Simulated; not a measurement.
# Na2Au4HSnGaCa, r2SCAN: a self-consistent calculation at fixed positions

Program: an electronic-structure code (development build), plane waves with its own PAW datasets. The cell is a stack of two films. It was generated, and needn't be a real material.

## Input

Lengths are in Å, energies in eV and positions fractional. Keys for the starting density, mixing and convergence are left out.

```yaml
crystal:
  lattice:
    - [5.039482, -0.082551, 0.00772]
    - [1.484152, -4.993385, 0.053907]
    - [0.014047, -0.095683, 9.156215]
  atoms:
    - { symbol: Na, position: [0.090668, 0.328274, 0.306946] }
    - { symbol: Na, position: [0.416928, 0.658951, 0.441969] }
    - { symbol: Au, position: [0.589804, 0.821024, 0.099349] }
    - { symbol: Au, position: [0.583723, 0.329715, 0.106886] }
    - { symbol: Au, position: [0.757467, 0.989439, 0.375576] }
    - { symbol: Au, position: [0.090996, 0.827088, 0.101458] }
    - { symbol: H, position: [0.33191, 0.743381, 0.660847] }
    - { symbol: Sn, position: [0.327947, 0.267051, 0.916977] }
    - { symbol: Ga, position: [0.321054, 0.092877, 0.660357] }
    - { symbol: Ca, position: [0.829219, 0.710358, 0.787826] }
kpoints:
  mp_grid: { grid: [4, 4, 2], shift: [0.0, 0.0, 0.0] }
magnetization:
  spin_polarized: false
scf:
  occupations: { method: gaussian, width: 0.0157 }
  lower_state_search: "off"
hamiltonian:
  pseudopotentials: { kind: paw }
  xc: r2scan
basis:
  ecutwfc: 500
```

## Result

- Free energy: -67297.2900 eV per cell, -6729.7290 eV per atom (its zero depends on the PAW datasets)
- Energy extrapolated to zero smearing: -67297.2899 eV per cell
- Valence electrons: 132
- k-points at the start of the run: 20
- Spin: not polarised

Electrons near each atom are the smooth valence density's integral over a sphere (radii in Å: Na 1.40, Au 1.40, H 0.66, Sn 1.40, Ga 1.40, Ca 1.40). The spheres may overlap, only waves up to 11 Å⁻¹ are summed, and the values aren't ionic charges.

| Atom | Electrons |
|---|---|
| Na 1 | 8.27 |
| Na 2 | 8.29 |
| Au 3 | 18.17 |
| Au 4 | 18.18 |
| Au 5 | 17.77 |
| Au 6 | 17.97 |
| H 7 | 0.64 |
| Sn 8 | 12.61 |
| Ga 9 | 11.96 |
| Ca 10 | 8.33 |

Long-wave Fourier components of the smooth valence density, as its integral over the cell times exp(-iG·r), in electrons:

| h k l | d, Å | Re | Im |
|---|---|---|---|
| 0 0 1 | 9.155 | 25.7 | -29.5 |
| 0 1 0 | 4.968 | 20.8 | 6.04 |
| 1 0 0 | 4.807 | -19.8 | 1.42 |
| 0 0 2 | 4.577 | 6.75 | -16.6 |
| 0 1 1 | 4.405 | 0.58 | -1.60 |
| 0 1 -1 | 4.329 | -13.8 | 6.30 |
| 1 0 -1 | 4.262 | -24.7 | -1.14 |
| 1 0 1 | 4.250 | 9.63 | -0.52 |
| 1 1 0 | 4.130 | -10.8 | 16.3 |
| 1 1 1 | 3.785 | 11.7 | -13.3 |
| 1 1 -1 | 3.744 | -8.21 | 28.4 |
| 0 1 2 | 3.402 | 10.5 | 0.25 |
| 0 1 -2 | 3.332 | -11.6 | 11.2 |
| 1 0 -2 | 3.320 | -8.18 | -15.5 |

This state isn't known to be the ground state.
